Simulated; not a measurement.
# Lu4S8Mg2, PBE: a self-consistent calculation at fixed positions

Program: an electronic-structure code (development build), plane waves with its own PAW datasets. The cell matches entry 1536482 of the Crystallography Open Database, at 1.000 times its volume per atom.

## Input

Lengths are in Å, energies in eV and positions fractional. Keys for the starting density, mixing and convergence are left out.

```yaml
crystal:
  lattice:
    - [0.0, 5.473926, 5.473926]
    - [5.473926, 0.0, 5.473926]
    - [5.473926, 5.473926, 0.0]
  atoms:
    - { symbol: Lu, position: [0.625, 0.625, 0.625] }
    - { symbol: Lu, position: [0.125, 0.625, 0.625] }
    - { symbol: Lu, position: [0.625, 0.625, 0.125] }
    - { symbol: Lu, position: [0.625, 0.125, 0.625] }
    - { symbol: S, position: [0.374, 0.374, 0.374] }
    - { symbol: S, position: [0.372, 0.876, 0.876] }
    - { symbol: S, position: [0.374, 0.374, 0.878] }
    - { symbol: S, position: [0.876, 0.372, 0.876] }
    - { symbol: S, position: [0.878, 0.374, 0.374] }
    - { symbol: S, position: [0.876, 0.876, 0.876] }
    - { symbol: S, position: [0.374, 0.878, 0.374] }
    - { symbol: S, position: [0.876, 0.876, 0.372] }
    - { symbol: Mg, position: [0.0, 0.0, 0.0] }
    - { symbol: Mg, position: [0.25, 0.25, 0.25] }
kpoints:
  mp_grid: { grid: [3, 3, 3], shift: [0.0, 0.0, 0.0] }
magnetization:
  spin_polarized: false
scf:
  occupations: { method: fermi_dirac }
  lower_state_search: "off"
hamiltonian:
  pseudopotentials: { kind: paw }
  xc: pbe
basis:
  ecutwfc: 420
```

## Result

- Free energy: -70019.1246 eV per cell, -5001.3660 eV per atom (its zero depends on the PAW datasets)
- Energy extrapolated to zero smearing: -70019.1245 eV per cell
- Valence electrons: 168
- k-points at the start of the run: 4
- Spin: not polarised

Electrons near each atom are the smooth valence density's integral over a sphere (radii in Å: Lu 1.40, S 1.32, Mg 1.40). The spheres may overlap, only waves up to 11 Å⁻¹ are summed, and the values aren't ionic charges.

| Atom | Electrons |
|---|---|
| Lu 1 | 22.79 |
| Lu 2 | 22.79 |
| Lu 3 | 22.79 |
| Lu 4 | 22.79 |
| S 5 | 5.43 |
| S 6 | 5.43 |
| S 7 | 5.43 |
| S 8 | 5.43 |
| S 9 | 5.43 |
| S 10 | 5.43 |
| S 11 | 5.43 |
| S 12 | 5.43 |
| Mg 13 | 9.28 |
| Mg 14 | 9.28 |

Long-wave Fourier components of the smooth valence density, as its integral over the cell times exp(-iG·r), in electrons:

| h k l | d, Å | Re | Im |
|---|---|---|---|
| 0 0 1 | 6.321 | -22.5 | 22.5 |
| 0 1 0 | 6.321 | -22.5 | 22.5 |
| 1 0 0 | 6.321 | -22.5 | 22.5 |
| 1 1 1 | 6.321 | -22.5 | -22.5 |
| 0 1 -1 | 3.871 | 15.4 | 0.00 |
| 1 0 -1 | 3.871 | 15.4 | 0.00 |
| 1 1 2 | 3.871 | 15.4 | 0.00 |
| 1 2 1 | 3.871 | 15.4 | 0.00 |
| 1 -1 0 | 3.871 | 15.4 | 0.00 |
| 2 1 1 | 3.871 | 15.4 | 0.00 |
| 0 1 2 | 3.301 | 32.9 | 32.9 |
| 0 2 1 | 3.301 | 32.9 | 32.9 |
| 1 0 2 | 3.301 | 32.9 | 32.9 |
| 1 1 -1 | 3.301 | 32.9 | -32.9 |

This state isn't known to be the ground state.
